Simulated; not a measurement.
# In2Nb2N8, r2SCAN: a self-consistent calculation at fixed positions

Program: an electronic-structure code (development build), plane waves with its own PAW datasets. The cell is a known structure type with other elements put in, at an estimated volume. It was generated, and needn't be a real material.

## Input

Lengths are in Å, energies in eV and positions fractional. Keys for the starting density, mixing and convergence are left out.

```yaml
crystal:
  lattice:
    - [5.22744525, 0.0, 0.0]
    - [0.0, 5.86451533, 0.0]
    - [-0.09690711, 0.0, 4.91298562]
  atoms:
    - { symbol: In, position: [0.25, 0.3175, 0.5] }
    - { symbol: In, position: [0.75, 0.6825, 0.5] }
    - { symbol: Nb, position: [0.25, 0.8221, 0.0] }
    - { symbol: Nb, position: [0.75, 0.1779, 0.0] }
    - { symbol: "N", position: [0.901, 0.382, 0.26] }
    - { symbol: "N", position: [0.599, 0.382, 0.74] }
    - { symbol: "N", position: [0.099, 0.618, 0.74] }
    - { symbol: "N", position: [0.401, 0.618, 0.26] }
    - { symbol: "N", position: [0.438, 0.102, 0.217] }
    - { symbol: "N", position: [0.062, 0.102, 0.783] }
    - { symbol: "N", position: [0.562, 0.898, 0.783] }
    - { symbol: "N", position: [0.938, 0.898, 0.217] }
kpoints:
  mp_grid: { grid: [4, 3, 4], shift: [0.0, 0.0, 0.0] }
magnetization:
  spin_polarized: false
scf:
  occupations: { method: fermi_dirac }
  lower_state_search: "off"
hamiltonian:
  pseudopotentials: { kind: paw }
  xc: r2scan
basis:
  ecutwfc: 500
```

## Result

- Free energy: -23420.0208 eV per cell, -1951.6684 eV per atom (its zero depends on the PAW datasets)
- Energy extrapolated to zero smearing: -23419.8341 eV per cell
- Valence electrons: 92
- k-points at the start of the run: 20
- Spin: not polarised

Electrons near each atom are the smooth valence density's integral over a sphere (radii in Å: In 1.40, Nb 1.40, N 1.02). The spheres may overlap, only waves up to 11 Å⁻¹ are summed, and the values aren't ionic charges.

| Atom | Electrons |
|---|---|
| In 1 | 11.72 |
| In 2 | 11.72 |
| Nb 3 | 12.18 |
| Nb 4 | 12.18 |
| N 5 | 4.79 |
| N 6 | 4.79 |
| N 7 | 4.79 |
| N 8 | 4.79 |
| N 9 | 4.78 |
| N 10 | 4.78 |
| N 11 | 4.78 |
| N 12 | 4.78 |

Long-wave Fourier components of the smooth valence density, as its integral over the cell times exp(-iG·r), in electrons:

| h k l | d, Å | Re | Im |
|---|---|---|---|
| 0 1 0 | 5.864 | 1.43 | 0.00 |
| 0 0 1 | 4.913 | 1.64 | 0.00 |
| 1 1 0 | 3.902 | 1.42 | 0.00 |
| 1 -1 0 | 3.902 | -1.42 | 0.00 |
| 0 1 1 | 3.766 | 17.8 | 0.00 |
| 0 1 -1 | 3.766 | 17.8 | 0.00 |
| 1 1 -1 | 3.078 | 25.4 | 0.00 |
| 1 -1 -1 | 3.078 | -25.4 | 0.00 |
| 1 1 1 | 3.034 | 24.9 | 0.00 |
| 1 -1 1 | 3.034 | -24.9 | 0.00 |
| 0 2 0 | 2.932 | -12.9 | 0.00 |
| 2 0 0 | 2.613 | -12.4 | 0.00 |
| 1 2 0 | 2.557 | 7.55 | 0.00 |
| 1 -2 0 | 2.557 | -7.55 | 0.00 |

This state isn't known to be the ground state.
